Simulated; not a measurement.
# Sb2PrNi2, PBE: a self-consistent calculation at fixed positions

Program: an electronic-structure code (development build), plane waves with its own PAW datasets. The cell is strained, with displaced atoms. It was generated, and needn't be a real material.

## Input

Lengths are in Å, energies in eV and positions fractional. Keys for the starting density, mixing and convergence are left out.

```yaml
crystal:
  lattice:
    - [-0.028227, 4.385346, 0.001925]
    - [4.384372, -0.028227, 0.015316]
    - [2.160705, 2.176377, -4.959224]
  atoms:
    - { symbol: Sb, position: [0.371571, 0.357963, 0.179476] }
    - { symbol: Sb, position: [0.695424, 0.636917, 0.755305] }
    - { symbol: Pr, position: [0.005341, 0.05257, 0.97697] }
    - { symbol: Ni, position: [0.65074, 0.269363, 0.501922] }
    - { symbol: Ni, position: [0.289742, 0.774296, 0.470575] }
kpoints:
  mp_grid: { grid: [5, 5, 4], shift: [0.5, 0.5, 0.5] }
magnetization:
  spin_polarized: true
scf:
  occupations: { method: fermi_dirac }
hamiltonian:
  pseudopotentials: { kind: paw }
  xc: pbe
basis:
  ecutwfc: 420
```

## Result

- Free energy: -31581.7211 eV per cell, -6316.3442 eV per atom (its zero depends on the PAW datasets)
- Energy extrapolated to zero smearing: -31581.6041 eV per cell
- Valence electrons: 79
- k-points at the start of the run: 50
- Spin: collinear
- Total spin moment of the cell: about 2.0 μB

Electrons near each atom are the smooth valence density's integral over a sphere (radii in Å: Sb 1.40, Pr 1.40, Ni 1.38). The spheres may overlap, only waves up to 11 Å⁻¹ are summed, and the values aren't ionic charges. The spin moments are the program's own, from other spheres that don't overlap.

| Atom | Electrons | Spin moment, μB |
|---|---|---|
| Sb 1 | 13.78 | -0.01 |
| Sb 2 | 13.76 | -0.01 |
| Pr 3 | 10.54 | 2.02 |
| Ni 4 | 17.61 | -0.06 |
| Ni 5 | 17.72 | -0.05 |

Long-wave Fourier components of the smooth valence density, as the integral over the cell of the density times exp(-iG·r), in electrons:

| h k l | d, Å | Re | Im |
|---|---|---|---|
| 0 0 1 | 4.968 | -17.3 | -0.28 |
| 0 1 0 | 4.021 | -6.00 | -2.89 |
| 1 0 0 | 4.013 | -16.0 | -0.31 |
| 1 0 1 | 4.010 | -3.08 | 3.75 |
| 0 1 1 | 4.001 | -8.78 | -5.89 |
| 1 -1 0 | 3.120 | -0.72 | -10.5 |
| 1 1 1 | 3.081 | -4.68 | -4.66 |
| 0 1 -1 | 2.651 | 10.5 | -3.28 |
| 1 -1 1 | 2.648 | 32.3 | 11.6 |
| 1 0 -1 | 2.644 | 27.7 | -3.98 |
| 1 0 2 | 2.642 | -0.11 | -0.74 |
| 1 -1 -1 | 2.637 | 27.4 | 5.32 |
| 0 1 2 | 2.634 | 3.00 | 1.02 |
| 1 1 0 | 2.625 | 22.1 | 0.50 |

This state isn't known to be the ground state. An open f shell has many self-consistent states, and a run often ends in a higher one.
